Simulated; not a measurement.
# Hg2Pr2Cs2Se6, PBE: a self-consistent calculation at fixed positions

Program: an electronic-structure code (development build), plane waves with its own PAW datasets. The cell is a slab in vacuum. It was generated, and needn't be a real material.

## Input

Lengths are in Å, energies in eV and positions fractional. Keys for the starting density, mixing and convergence are left out.

```yaml
crystal:
  lattice:
    - [8.436105, 0.0, 0.0]
    - [0.252688, -10.992516, 0.0]
    - [0.0, 0.0, 13.429232]
  atoms:
    - { symbol: Hg, position: [0.884037, 0.749187, 0.105024] }
    - { symbol: Hg, position: [0.021658, 0.266968, 0.119415] }
    - { symbol: Pr, position: [0.86889, 0.995171, 0.253168] }
    - { symbol: Pr, position: [0.869178, 0.496322, 0.275041] }
    - { symbol: Cs, position: [0.398893, 0.741386, 0.168523] }
    - { symbol: Cs, position: [0.504668, 0.257262, 0.030849] }
    - { symbol: Se, position: [0.706706, 0.941826, 0.077064] }
    - { symbol: Se, position: [0.154382, 0.452763, 0.135635] }
    - { symbol: Se, position: [0.17824, 0.040867, 0.14694] }
    - { symbol: Se, position: [0.731645, 0.541414, 0.055149] }
    - { symbol: Se, position: [0.961624, 0.744785, 0.275889] }
    - { symbol: Se, position: [0.764612, 0.243235, 0.254172] }
kpoints:
  mp_grid: { grid: [2, 2, 1], shift: [0.5, 0.5, 0.0] }
magnetization:
  spin_polarized: false
scf:
  occupations: { method: fermi_dirac }
  lower_state_search: "off"
hamiltonian:
  pseudopotentials: { kind: paw }
  xc: pbe
basis:
  ecutwfc: 420
```

## Result

- Free energy: -85659.7044 eV per cell, -7138.3087 eV per atom (its zero depends on the PAW datasets)
- Energy extrapolated to zero smearing: -85659.1483 eV per cell
- Valence electrons: 180
- k-points at the start of the run: 2
- Spin: not polarised

Electrons near each atom are the smooth valence density's integral over a sphere (radii in Å: Hg 1.40, Pr 1.40, Cs 1.40, Se 1.40). The spheres may overlap, only waves up to 11 Å⁻¹ are summed, and the values aren't ionic charges.

| Atom | Electrons |
|---|---|
| Hg 1 | 18.66 |
| Hg 2 | 18.59 |
| Pr 3 | 10.41 |
| Pr 4 | 10.37 |
| Cs 5 | 6.67 |
| Cs 6 | 6.67 |
| Se 7 | 14.99 |
| Se 8 | 15.04 |
| Se 9 | 14.86 |
| Se 10 | 14.85 |
| Se 11 | 15.20 |
| Se 12 | 15.01 |

Long-wave Fourier components of the smooth valence density, as its integral over the cell times exp(-iG·r), in electrons:

| h k l | d, Å | Re | Im |
|---|---|---|---|
| 0 0 1 | 13.429 | 85.7 | -127 |
| 0 1 0 | 10.992 | -3.04 | 1.24 |
| 0 1 1 | 8.506 | -1.51 | -2.13 |
| 0 1 -1 | 8.506 | -3.47 | -0.25 |
| 1 0 0 | 8.434 | 59.9 | 44.5 |
| 1 0 1 | 7.142 | 42.6 | -39.2 |
| 1 0 -1 | 7.142 | -12.8 | 67.8 |
| 1 1 0 | 6.767 | -20.4 | 2.96 |
| 0 0 2 | 6.715 | -27.2 | -85.6 |
| 1 -1 0 | 6.618 | 9.30 | -5.42 |
| 1 1 1 | 6.043 | -21.6 | 1.24 |
| 1 1 -1 | 6.043 | -26.7 | -12.3 |
| 1 -1 1 | 5.936 | 16.8 | 4.76 |
| 1 -1 -1 | 5.936 | 18.9 | 4.40 |

This state isn't known to be the ground state.
